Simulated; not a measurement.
# Ge2CeAg2, PBE: a self-consistent calculation at fixed positions

Program: an electronic-structure code (development build), plane waves with its own PAW datasets. The cell is strained, with displaced atoms. It was generated, and needn't be a real material.

## Input

Lengths are in Å, energies in eV and positions fractional. Keys for the starting density, mixing and convergence are left out.

```yaml
crystal:
  lattice:
    - [-0.005219, 4.20644, -0.010037]
    - [4.213848, -0.005219, -0.013216]
    - [2.121187, 2.113425, -5.41073]
  atoms:
    - { symbol: Ge, position: [0.39446, 0.412475, 0.232138] }
    - { symbol: Ge, position: [0.631777, 0.592989, 0.759729] }
    - { symbol: Ce, position: [0.013411, 0.984617, 0.01468] }
    - { symbol: Ag, position: [0.736169, 0.234968, 0.494966] }
    - { symbol: Ag, position: [0.265816, 0.791782, 0.486883] }
kpoints:
  mp_grid: { grid: [5, 5, 4], shift: [0.5, 0.0, 0.0] }
magnetization:
  spin_polarized: false
scf:
  occupations: { method: gaussian, width: 0.0113 }
  lower_state_search: "off"
hamiltonian:
  pseudopotentials: { kind: paw }
  xc: pbe
basis:
  ecutwfc: 420
```

## Result

- Free energy: -30348.0750 eV per cell, -6069.6150 eV per atom (its zero depends on the PAW datasets)
- Energy extrapolated to zero smearing: -30348.0749 eV per cell
- Valence electrons: 78
- k-points at the start of the run: 51
- Spin: not polarised

Electrons near each atom are the smooth valence density's integral over a sphere (radii in Å: Ge 1.40, Ce 1.40, Ag 1.40). The spheres may overlap, only waves up to 11 Å⁻¹ are summed, and the values aren't ionic charges.

| Atom | Electrons |
|---|---|
| Ge 1 | 13.26 |
| Ge 2 | 13.16 |
| Ce 3 | 9.30 |
| Ag 4 | 18.39 |
| Ag 5 | 18.40 |

Long-wave Fourier components of the smooth valence density, as its integral over the cell times exp(-iG·r), in electrons:

| h k l | d, Å | Re | Im |
|---|---|---|---|
| 0 0 1 | 5.399 | -22.3 | -2.64 |
| 0 1 1 | 3.934 | -11.4 | 0.04 |
| 1 0 1 | 3.926 | -7.86 | -0.14 |
| 0 1 0 | 3.917 | -6.88 | 0.53 |
| 1 0 0 | 3.913 | -12.4 | 0.79 |
| 1 -1 0 | 2.981 | -1.70 | -4.00 |
| 1 1 1 | 2.973 | -1.03 | -0.95 |
| 0 1 2 | 2.745 | 20.4 | 0.21 |
| 1 0 2 | 2.741 | 13.8 | -1.48 |
| 0 1 -1 | 2.728 | 7.44 | 1.03 |
| 1 0 -1 | 2.728 | 17.7 | -1.35 |
| 0 0 2 | 2.700 | 8.69 | 1.02 |
| 1 1 2 | 2.613 | 23.9 | 0.00 |
| 1 -1 -1 | 2.611 | 24.3 | 0.33 |

This state isn't known to be the ground state.
